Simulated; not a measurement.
# Se4Cu6Zr2, PBE: a self-consistent calculation at fixed positions

Program: an electronic-structure code (development build), plane waves with its own PAW datasets. The cell is disordered. It was generated, and needn't be a real material.

## Input

Lengths are in Å, energies in eV and positions fractional. Keys for the starting density, mixing and convergence are left out.

```yaml
crystal:
  lattice:
    - [5.751114, 0.416257, 0.643347]
    - [-0.522417, 6.56416, -0.582145]
    - [0.333199, 0.536517, 5.770407]
  atoms:
    - { symbol: Se, position: [0.8692, 0.323273, 0.004097] }
    - { symbol: Se, position: [0.83901, 0.669265, 0.785487] }
    - { symbol: Se, position: [0.977861, 0.707347, 0.161214] }
    - { symbol: Se, position: [0.3958, 0.723139, 0.7083] }
    - { symbol: Cu, position: [0.74203, 0.024624, 0.257434] }
    - { symbol: Cu, position: [0.490913, 0.4263, 0.944281] }
    - { symbol: Cu, position: [0.189533, 0.384842, 0.684514] }
    - { symbol: Cu, position: [0.45833, 0.728537, 0.222632] }
    - { symbol: Cu, position: [0.148864, 0.377011, 0.267207] }
    - { symbol: Cu, position: [0.695278, 0.031626, 0.807742] }
    - { symbol: Zr, position: [0.132364, 0.989949, 0.493688] }
    - { symbol: Zr, position: [0.666988, 0.419687, 0.459553] }
kpoints:
  mp_grid: { grid: [3, 3, 3], shift: [0.0, 0.5, 0.5] }
magnetization:
  spin_polarized: false
scf:
  occupations: { method: fermi_dirac }
  lower_state_search: "off"
hamiltonian:
  pseudopotentials: { kind: paw }
  xc: pbe
basis:
  ecutwfc: 420
```

## Result

- Free energy: -69993.0992 eV per cell, -5832.7583 eV per atom (its zero depends on the PAW datasets)
- Energy extrapolated to zero smearing: -69992.9867 eV per cell
- Valence electrons: 202
- k-points at the start of the run: 14
- Spin: not polarised

Electrons near each atom are the smooth valence density's integral over a sphere (radii in Å: Se 1.40, Cu 1.40, Zr 1.40). The spheres may overlap, only waves up to 11 Å⁻¹ are summed, and the values aren't ionic charges.

| Atom | Electrons |
|---|---|
| Se 1 | 15.29 |
| Se 2 | 15.23 |
| Se 3 | 15.13 |
| Se 4 | 15.11 |
| Cu 5 | 18.50 |
| Cu 6 | 18.70 |
| Cu 7 | 18.61 |
| Cu 8 | 18.40 |
| Cu 9 | 18.59 |
| Cu 10 | 18.37 |
| Zr 11 | 9.77 |
| Zr 12 | 9.88 |

Long-wave Fourier components of the smooth valence density, as its integral over the cell times exp(-iG·r), in electrons:

| h k l | d, Å | Re | Im |
|---|---|---|---|
| 0 1 0 | 6.610 | -28.0 | 3.00 |
| 0 0 1 | 5.716 | 18.2 | -1.48 |
| 1 0 0 | 5.713 | -2.75 | 15.0 |
| 1 0 1 | 4.446 | -6.24 | 12.8 |
| 1 -1 0 | 4.359 | 0.38 | 48.6 |
| 0 1 1 | 4.330 | -9.03 | -9.39 |
| 0 1 -1 | 4.318 | -16.3 | 5.30 |
| 1 1 0 | 4.286 | -2.20 | 17.7 |
| 1 0 -1 | 3.730 | -4.50 | 34.8 |
| 1 -1 1 | 3.708 | 3.91 | 4.64 |
| 1 1 1 | 3.670 | 1.48 | 8.41 |
| 0 2 0 | 3.305 | 1.13 | 23.8 |
| 1 -1 -1 | 3.266 | -15.3 | -9.57 |
| 1 1 -1 | 3.231 | 11.1 | 14.1 |

This state isn't known to be the ground state.
